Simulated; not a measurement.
# H7Ba4W, a composed functional: a self-consistent calculation at fixed positions

Program: an electronic-structure code (development build), plane waves with its own PAW datasets. The cell is a crystal's, with a point defect. It was generated, and needn't be a real material.

## Input

Lengths are in Å, energies in eV and positions fractional. Keys for the starting density, mixing and convergence are left out.

```yaml
crystal:
  lattice:
    - [6.975576, 0.019317, -0.031816]
    - [0.011854, 4.200866, 0.090278]
    - [-0.03681, 0.170203, 7.770847]
  atoms:
    - { symbol: H, position: [0.052446, 0.2159, 0.174277] }
    - { symbol: H, position: [0.468766, 0.765718, 0.672851] }
    - { symbol: H, position: [0.54329, 0.249423, 0.343034] }
    - { symbol: H, position: [0.969829, 0.778918, 0.825747] }
    - { symbol: Ba, position: [0.261248, 0.260156, 0.886103] }
    - { symbol: Ba, position: [0.23342, 0.72871, 0.384088] }
    - { symbol: Ba, position: [0.752087, 0.2418, 0.61292] }
    - { symbol: Ba, position: [0.725173, 0.758116, 0.106873] }
    - { symbol: H, position: [0.625555, 0.246532, 0.920273] }
    - { symbol: W, position: [0.860735, 0.751344, 0.417769] }
    - { symbol: H, position: [0.158915, 0.288455, 0.586069] }
    - { symbol: H, position: [0.349248, 0.761041, 0.087467] }
kpoints:
  mp_grid: { grid: [3, 4, 3], shift: [0.5, 0.0, 0.0] }
magnetization:
  spin_polarized: false
scf:
  occupations: { method: fermi_dirac, width: 0.0326 }
  lower_state_search: "off"
hamiltonian:
  pseudopotentials: { kind: paw }
  xc:
    exchange: { pbe: { weight: 1.0, kappa: 0.619, mu: 0.1358 } }
    correlation: pbe
basis:
  ecutwfc: 420
```

## Result

- Free energy: -33811.4650 eV per cell, -2817.6221 eV per atom (its zero depends on the PAW datasets)
- Energy extrapolated to zero smearing: -33811.4442 eV per cell
- Valence electrons: 61
- k-points at the start of the run: 19
- Spin: not polarised

Electrons near each atom are the smooth valence density's integral over a sphere (radii in Å: H 0.66, Ba 1.40, W 1.40). The spheres may overlap, only waves up to 11 Å⁻¹ are summed, and the values aren't ionic charges.

| Atom | Electrons |
|---|---|
| H 1 | 0.55 |
| H 2 | 0.56 |
| H 3 | 0.54 |
| H 4 | 0.56 |
| Ba 5 | 7.36 |
| Ba 6 | 7.50 |
| Ba 7 | 7.58 |
| Ba 8 | 7.50 |
| H 9 | 0.62 |
| W 10 | 12.64 |
| H 11 | 0.61 |
| H 12 | 0.63 |

Long-wave Fourier components of the smooth valence density, as its integral over the cell times exp(-iG·r), in electrons:

| h k l | d, Å | Re | Im |
|---|---|---|---|
| 0 0 1 | 7.765 | -10.0 | -5.55 |
| 1 0 0 | 6.975 | 6.29 | 8.45 |
| 1 0 -1 | 5.214 | -11.3 | -3.52 |
| 1 0 1 | 5.165 | -4.20 | -10.4 |
| 0 1 0 | 4.198 | -0.12 | 9.19 |
| 0 0 2 | 3.883 | 7.48 | 7.44 |
| 0 1 1 | 3.762 | 16.0 | -6.82 |
| 0 1 -1 | 3.627 | -14.2 | -6.89 |
| 1 1 0 | 3.606 | -6.18 | 6.89 |
| 1 -1 0 | 3.587 | 6.22 | -3.88 |
| 2 0 0 | 3.488 | -16.4 | 5.85 |
| 1 0 -2 | 3.406 | -6.37 | -1.38 |
| 1 0 2 | 3.379 | 10.5 | 8.33 |
| 1 1 1 | 3.312 | -3.16 | -2.57 |

This state isn't known to be the ground state.
